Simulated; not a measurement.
# B2Na2P4K4, r2SCAN: a self-consistent calculation at fixed positions

Program: an electronic-structure code (development build), plane waves with its own PAW datasets. The cell is disordered. It was generated, and needn't be a real material.

## Input

Lengths are in Å, energies in eV and positions fractional. Keys for the starting density, mixing and convergence are left out.

```yaml
crystal:
  lattice:
    - [8.856581, -0.281782, -0.410972]
    - [-0.097885, 7.632607, 0.503867]
    - [-0.806318, -0.688409, 5.40773]
  atoms:
    - { symbol: B, position: [0.167231, 0.772741, 0.578156] }
    - { symbol: Na, position: [0.069349, 0.26107, 0.792439] }
    - { symbol: Na, position: [0.875151, 0.156609, 0.22419] }
    - { symbol: P, position: [0.91325, 0.571496, 0.126017] }
    - { symbol: P, position: [0.538924, 0.71638, 0.398411] }
    - { symbol: K, position: [0.29234, 0.963204, 0.149148] }
    - { symbol: K, position: [0.687726, 0.386928, 0.651528] }
    - { symbol: B, position: [0.151583, 0.615338, 0.906885] }
    - { symbol: P, position: [0.548908, 0.036067, 0.827927] }
    - { symbol: P, position: [0.464119, 0.569812, 0.961721] }
    - { symbol: K, position: [0.859102, 0.855122, 0.693914] }
    - { symbol: K, position: [0.270768, 0.435759, 0.371341] }
kpoints:
  mp_grid: { grid: [2, 3, 4], shift: [0.0, 0.0, 0.5] }
magnetization:
  spin_polarized: false
scf:
  occupations: { method: gaussian, width: 0.1985 }
  lower_state_search: "off"
hamiltonian:
  pseudopotentials: { kind: paw }
  xc: r2scan
basis:
  ecutwfc: 500
```

## Result

- Free energy: -12487.2101 eV per cell, -1040.6008 eV per atom (its zero depends on the PAW datasets)
- Energy extrapolated to zero smearing: -12487.1202 eV per cell
- Valence electrons: 80
- k-points at the start of the run: 12
- Spin: not polarised

Electrons near each atom are the smooth valence density's integral over a sphere (radii in Å: B 1.15, Na 1.40, P 1.39, K 1.40). The spheres may overlap, only waves up to 11 Å⁻¹ are summed, and the values aren't ionic charges.

| Atom | Electrons |
|---|---|
| B 1 | 2.02 |
| Na 2 | 8.22 |
| Na 3 | 8.20 |
| P 4 | 4.00 |
| P 5 | 4.05 |
| K 6 | 7.85 |
| K 7 | 7.87 |
| B 8 | 2.11 |
| P 9 | 3.97 |
| P 10 | 3.98 |
| K 11 | 7.86 |
| K 12 | 7.88 |

Long-wave Fourier components of the smooth valence density, as its integral over the cell times exp(-iG·r), in electrons:

| h k l | d, Å | Re | Im |
|---|---|---|---|
| 1 0 0 | 8.698 | 6.17 | -0.46 |
| 0 1 0 | 7.623 | -2.81 | -3.90 |
| 1 -1 0 | 5.910 | 0.74 | 9.87 |
| 1 1 0 | 5.571 | 5.35 | -4.63 |
| 0 0 1 | 5.400 | 0.94 | 3.20 |
| 1 0 -1 | 5.039 | 11.6 | -6.77 |
| 0 1 -1 | 4.556 | 4.99 | 0.73 |
| 2 0 0 | 4.349 | -5.06 | 5.69 |
| 0 1 1 | 4.271 | 6.13 | -2.81 |
| 1 1 -1 | 4.261 | 0.65 | -2.67 |
| 1 0 1 | 4.239 | -6.03 | -1.04 |
| 1 -1 -1 | 4.148 | -10.9 | -6.12 |
| 2 -1 0 | 3.878 | 6.10 | 8.99 |
| 1 -1 1 | 3.842 | -1.47 | 4.19 |

This state isn't known to be the ground state.
